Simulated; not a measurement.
# Ni3B6Yb2, PBE: a self-consistent calculation at fixed positions

Program: an electronic-structure code (development build), plane waves with its own PAW datasets. The cell is strained, with displaced atoms. It was generated, and needn't be a real material.

## Input

Lengths are in Å, energies in eV and positions fractional. Keys for the starting density, mixing and convergence are left out.

```yaml
crystal:
  lattice:
    - [3.748926, 4.182078, 0.033901]
    - [3.79136, -4.219694, -0.029178]
    - [-0.002132, -0.025242, -3.37889]
  atoms:
    - { symbol: Ni, position: [0.232936, 0.220291, 0.988766] }
    - { symbol: Ni, position: [0.757963, 0.761681, 0.991677] }
    - { symbol: B, position: [0.388299, 0.073671, 0.503053] }
    - { symbol: B, position: [0.589463, 0.911196, 0.493779] }
    - { symbol: B, position: [0.080688, 0.392768, 0.494601] }
    - { symbol: B, position: [0.922591, 0.615324, 0.514784] }
    - { symbol: B, position: [0.378362, 0.38705, 0.487594] }
    - { symbol: B, position: [0.61848, 0.630524, 0.492054] }
    - { symbol: Yb, position: [0.258995, 0.711858, 0.980703] }
    - { symbol: Yb, position: [0.72512, 0.265887, 0.016596] }
    - { symbol: Ni, position: [0.014665, 0.000123, 0.498489] }
kpoints:
  mp_grid: { grid: [3, 3, 5], shift: [0.0, 0.0, 0.5] }
magnetization:
  spin_polarized: false
scf:
  occupations: { method: fermi_dirac }
  lower_state_search: "off"
hamiltonian:
  pseudopotentials: { kind: paw }
  xc: pbe
basis:
  ecutwfc: 420
```

## Result

- Free energy: -46048.7380 eV per cell, -4186.2489 eV per atom (its zero depends on the PAW datasets)
- Energy extrapolated to zero smearing: -46048.5683 eV per cell
- Valence electrons: 120
- k-points at the start of the run: 23
- Spin: not polarised

Electrons near each atom are the smooth valence density's integral over a sphere (radii in Å: Ni 1.38, B 1.15, Yb 1.40). The spheres may overlap, only waves up to 11 Å⁻¹ are summed, and the values aren't ionic charges.

| Atom | Electrons |
|---|---|
| Ni 1 | 18.52 |
| Ni 2 | 18.55 |
| B 3 | 3.45 |
| B 4 | 3.50 |
| B 5 | 3.40 |
| B 6 | 3.39 |
| B 7 | 3.40 |
| B 8 | 3.59 |
| Yb 9 | 22.36 |
| Yb 10 | 22.26 |
| Ni 11 | 18.16 |

Long-wave Fourier components of the smooth valence density, as its integral over the cell times exp(-iG·r), in electrons:

| h k l | d, Å | Re | Im |
|---|---|---|---|
| 0 1 0 | 5.640 | 10.6 | 0.24 |
| 1 0 0 | 5.583 | 11.3 | -2.04 |
| 1 -1 0 | 4.200 | 9.83 | -1.32 |
| 1 1 0 | 3.770 | 15.3 | 0.22 |
| 0 0 1 | 3.379 | 39.2 | 1.78 |
| 0 1 1 | 2.910 | -17.1 | -0.64 |
| 1 0 -1 | 2.905 | -16.6 | 0.98 |
| 0 1 -1 | 2.887 | -10.2 | -0.34 |
| 1 0 1 | 2.877 | -9.00 | 1.77 |
| 0 2 0 | 2.820 | -39.6 | -6.97 |
| 2 0 0 | 2.792 | -41.0 | -6.90 |
| 1 -1 -1 | 2.652 | -15.9 | -0.18 |
| 1 -2 0 | 2.634 | 27.9 | -2.97 |
| 2 -1 0 | 2.616 | 22.5 | -2.15 |

This state isn't known to be the ground state.
